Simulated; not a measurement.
# Mn2F8Sr2, PBE +U: a self-consistent calculation at fixed positions

Program: an electronic-structure code (development build), plane waves with its own PAW datasets. The cell is a known structure type with other elements put in, then strained and with its atoms displaced. It was generated, and needn't be a real material.

## Input

Lengths are in Å, energies in eV and positions fractional. Keys for the starting density, mixing and convergence are left out.

```yaml
crystal:
  lattice:
    - [-0.0823, 5.814733, -0.229088]
    - [5.810084, -0.0823, 0.068687]
    - [2.797783, 3.086703, -5.534216]
  atoms:
    - { symbol: Mn, position: [0.986532, 0.97276, 0.971282], spin: 4.5 }
    - { symbol: Mn, position: [0.49868, 0.496461, 0.995989], spin: -4.5 }
    - { symbol: F, position: [0.481538, 0.470153, 0.710266], spin: 0.0 }
    - { symbol: F, position: [0.518201, 0.152924, 0.307971], spin: 0.0 }
    - { symbol: F, position: [0.823633, 0.820684, 0.739717], spin: 0.0 }
    - { symbol: F, position: [0.204276, 0.53486, 0.274428], spin: 0.0 }
    - { symbol: F, position: [0.916655, 0.28507, 0.784067], spin: 0.0 }
    - { symbol: F, position: [0.065596, 0.062447, 0.259808], spin: 0.0 }
    - { symbol: F, position: [0.274178, 0.926598, 0.772071], spin: 0.0 }
    - { symbol: F, position: [0.68255, 0.732374, 0.223785], spin: 0.0 }
    - { symbol: Sr, position: [0.77499, 0.261977, 0.541089], spin: 0.0 }
    - { symbol: Sr, position: [0.255763, 0.747841, 0.496592], spin: 0.0 }
kpoints:
  mp_grid: { grid: [4, 4, 4], shift: [0.0, 0.0, 0.0] }
magnetization:
  spin_polarized: true
scf:
  occupations: { method: tetrahedron }
hamiltonian:
  pseudopotentials: { kind: paw }
  xc: pbe
  hubbard:
    projectors: all-electron-ortho-atomic
    sites: [{ species: Mn, l: d, u_eff: 2.48 }]
basis:
  ecutwfc: 420
```

## Result

- Free energy: -21364.7706 eV per cell, -1780.3975 eV per atom (its zero depends on the PAW datasets)
- Valence electrons: 106
- k-points at the start of the run: 36
- Spin: collinear
- Total spin moment of the cell: about 0.0 μB

Electrons near each atom are the smooth valence density's integral over a sphere (radii in Å: Mn 1.40, F 0.96, Sr 1.40). The spheres may overlap, only waves up to 11 Å⁻¹ are summed, and the values aren't ionic charges. The spin moments are the program's own, from other spheres that don't overlap.

| Atom | Electrons | Spin moment, μB |
|---|---|---|
| Mn 1 | 15.28 | 3.56 |
| Mn 2 | 13.90 | -4.06 |
| F 3 | 6.74 | -0.03 |
| F 4 | 6.70 | -0.02 |
| F 5 | 6.73 | -0.02 |
| F 6 | 6.76 | -0.03 |
| F 7 | 6.76 | 0.04 |
| F 8 | 6.67 | 0.02 |
| F 9 | 6.83 | 0.07 |
| F 10 | 6.80 | 0.06 |
| Sr 11 | 8.15 | 0.00 |
| Sr 12 | 8.13 | 0.00 |

Long-wave Fourier components of the smooth valence density, as its integral over the cell times exp(-iG·r), in electrons:

| h k l | d, Å | Re | Im |
|---|---|---|---|
| 0 0 1 | 5.440 | 8.46 | 4.40 |
| 1 0 1 | 5.295 | -3.65 | 7.12 |
| 0 1 0 | 5.171 | 2.86 | 3.13 |
| 0 1 1 | 5.076 | 1.81 | 3.61 |
| 1 0 0 | 4.957 | 0.62 | 0.57 |
| 1 -1 0 | 4.160 | 21.0 | 1.13 |
| 1 1 1 | 4.049 | 18.9 | 12.3 |
| 1 -1 1 | 3.427 | 35.4 | 0.02 |
| 1 1 2 | 3.312 | 26.9 | 4.78 |
| 1 -1 -1 | 3.194 | 26.6 | -0.70 |
| 1 0 2 | 3.191 | 4.61 | 5.59 |
| 1 1 0 | 3.188 | 32.2 | 0.81 |
| 0 1 -1 | 3.107 | 0.99 | 2.89 |
| 0 1 2 | 3.046 | -0.83 | 7.51 |

This state isn't known to be the ground state.
